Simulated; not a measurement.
# IrZr, a composed functional: a self-consistent calculation at fixed positions

Program: an electronic-structure code (development build), plane waves with its own PAW datasets. The cell is a known structure type with other elements put in, then strained and with its atoms displaced. It was generated, and needn't be a real material.

## Input

Lengths are in Å, energies in eV and positions fractional. Keys for the starting density, mixing and convergence are left out.

```yaml
crystal:
  lattice:
    - [3.222571, 0.028747, -0.04975]
    - [0.028747, 3.202479, 0.006751]
    - [-0.04975, 0.006751, 3.070299]
  atoms:
    - { symbol: Ir, position: [0.970908, 0.005268, 0.023856], spin: 1.0 }
    - { symbol: Zr, position: [0.52179, 0.495715, 0.480778] }
kpoints:
  mp_grid: { grid: [6, 6, 6], shift: [0, 0, 0] }
magnetization:
  spin_polarized: true
scf:
  occupations: { method: fermi_dirac }
hamiltonian:
  pseudopotentials: { kind: paw }
  xc: { exchange: pbe, correlation: pbe, exx: { coeff: 0.31 } }
basis:
  ecutwfc: 420
```

## Result

- Free energy: -16121.4900 eV per cell, -8060.7450 eV per atom (its zero depends on the PAW datasets)
- Energy extrapolated to zero smearing: -16121.4874 eV per cell
- Valence electrons: 29
- k-points at the start of the run: 112
- Spin: collinear
- Total spin moment of the cell: about 0.2 μB

Electrons near each atom are the smooth valence density's integral over a sphere (radii in Å: Ir 1.40, Zr 1.40). The spheres may overlap, only waves up to 11 Å⁻¹ are summed, and the values aren't ionic charges. The spin moments are the program's own, from other spheres that don't overlap.

| Atom | Electrons | Spin moment, μB |
|---|---|---|
| Ir 1 | 16.39 | 0.17 |
| Zr 2 | 10.41 | 0.00 |

Long-wave Fourier components of the smooth valence density, as its integral over the cell times exp(-iG·r), in electrons:

| h k l | d, Å | Re | Im |
|---|---|---|---|
| 1 0 0 | 3.221 | 4.18 | 2.87 |
| 0 1 0 | 3.202 | 4.29 | -0.54 |
| 0 0 1 | 3.069 | 4.12 | -2.30 |
| 1 1 0 | 2.292 | 11.0 | 0.62 |
| 1 0 -1 | 2.258 | 10.4 | 1.30 |
| 1 -1 0 | 2.251 | 10.6 | 0.85 |
| 0 1 1 | 2.221 | 10.4 | -0.69 |
| 0 1 -1 | 2.211 | 10.4 | 0.44 |
| 1 0 1 | 2.188 | 10.3 | 0.17 |
| 1 1 -1 | 1.853 | 1.98 | 2.01 |
| 1 -1 -1 | 1.837 | 1.87 | 2.40 |
| 1 1 1 | 1.820 | 2.05 | -0.03 |
| 1 -1 1 | 1.793 | 1.97 | 0.39 |
| 2 0 0 | 1.611 | 4.96 | 0.77 |

This state isn't known to be the ground state.
